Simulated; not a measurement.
# CaMg2As2, r2SCAN: a self-consistent calculation at fixed positions

Program: an electronic-structure code (development build), plane waves with its own PAW datasets. The cell is a known structure type with other elements put in, at an estimated volume, with no exact symmetry. It was generated, and needn't be a real material.

## Input

Lengths are in Å, energies in eV and positions fractional. Keys for the starting density, mixing and convergence are left out.

```yaml
crystal:
  lattice:
    - [4.39498418, 0.17977604, -0.0120943]
    - [-2.04180087, 3.65106566, -0.03122329]
    - [-0.01967314, -0.07000326, 7.15788141]
  atoms:
    - { symbol: Ca, position: [0.9618, 0.972435, 0.011055] }
    - { symbol: Mg, position: [0.360859, 0.672142, 0.618111] }
    - { symbol: Mg, position: [0.714447, 0.350536, 0.370793] }
    - { symbol: As, position: [0.328993, 0.686403, 0.233743] }
    - { symbol: As, position: [0.689825, 0.383644, 0.752627] }
kpoints:
  mp_grid: { grid: [5, 5, 3], shift: [0.0, 0.5, 0.0] }
magnetization:
  spin_polarized: false
scf:
  occupations: { method: fermi_dirac }
  lower_state_search: "off"
hamiltonian:
  pseudopotentials: { kind: paw }
  xc: r2scan
basis:
  ecutwfc: 500
```

## Result

- Free energy: -15408.8653 eV per cell, -3081.7731 eV per atom (its zero depends on the PAW datasets)
- Energy extrapolated to zero smearing: -15408.8653 eV per cell
- Valence electrons: 60
- k-points at the start of the run: 38
- Spin: not polarised

Electrons near each atom are the smooth valence density's integral over a sphere (radii in Å: Ca 1.40, Mg 1.40, As 1.40). The spheres may overlap, only waves up to 11 Å⁻¹ are summed, and the values aren't ionic charges.

| Atom | Electrons |
|---|---|
| Ca 1 | 8.41 |
| Mg 2 | 8.97 |
| Mg 3 | 8.95 |
| As 4 | 14.26 |
| As 5 | 14.24 |

Long-wave Fourier components of the smooth valence density, as the integral over the cell of the density times exp(-iG·r), in electrons:

| h k l | d, Å | Re | Im |
|---|---|---|---|
| 0 0 1 | 7.157 | -2.71 | -0.95 |
| 1 0 0 | 3.923 | -10.3 | 3.83 |
| 0 1 0 | 3.731 | -14.8 | 4.68 |
| 1 -1 0 | 3.651 | -12.5 | -0.08 |
| 0 0 2 | 3.578 | -15.8 | -2.81 |
| 1 0 -1 | 3.461 | 20.9 | 1.16 |
| 1 0 1 | 3.420 | -0.64 | -1.43 |
| 0 1 -1 | 3.335 | 2.44 | 4.74 |
| 0 1 1 | 3.282 | 19.3 | -2.22 |
| 1 -1 1 | 3.260 | 20.3 | 4.10 |
| 1 -1 -1 | 3.244 | 0.76 | -4.27 |
| 1 0 -2 | 2.663 | 25.7 | -3.14 |
| 1 0 2 | 2.626 | -1.17 | 2.68 |
| 0 1 -2 | 2.608 | 1.81 | 0.48 |

This state isn't known to be the ground state.
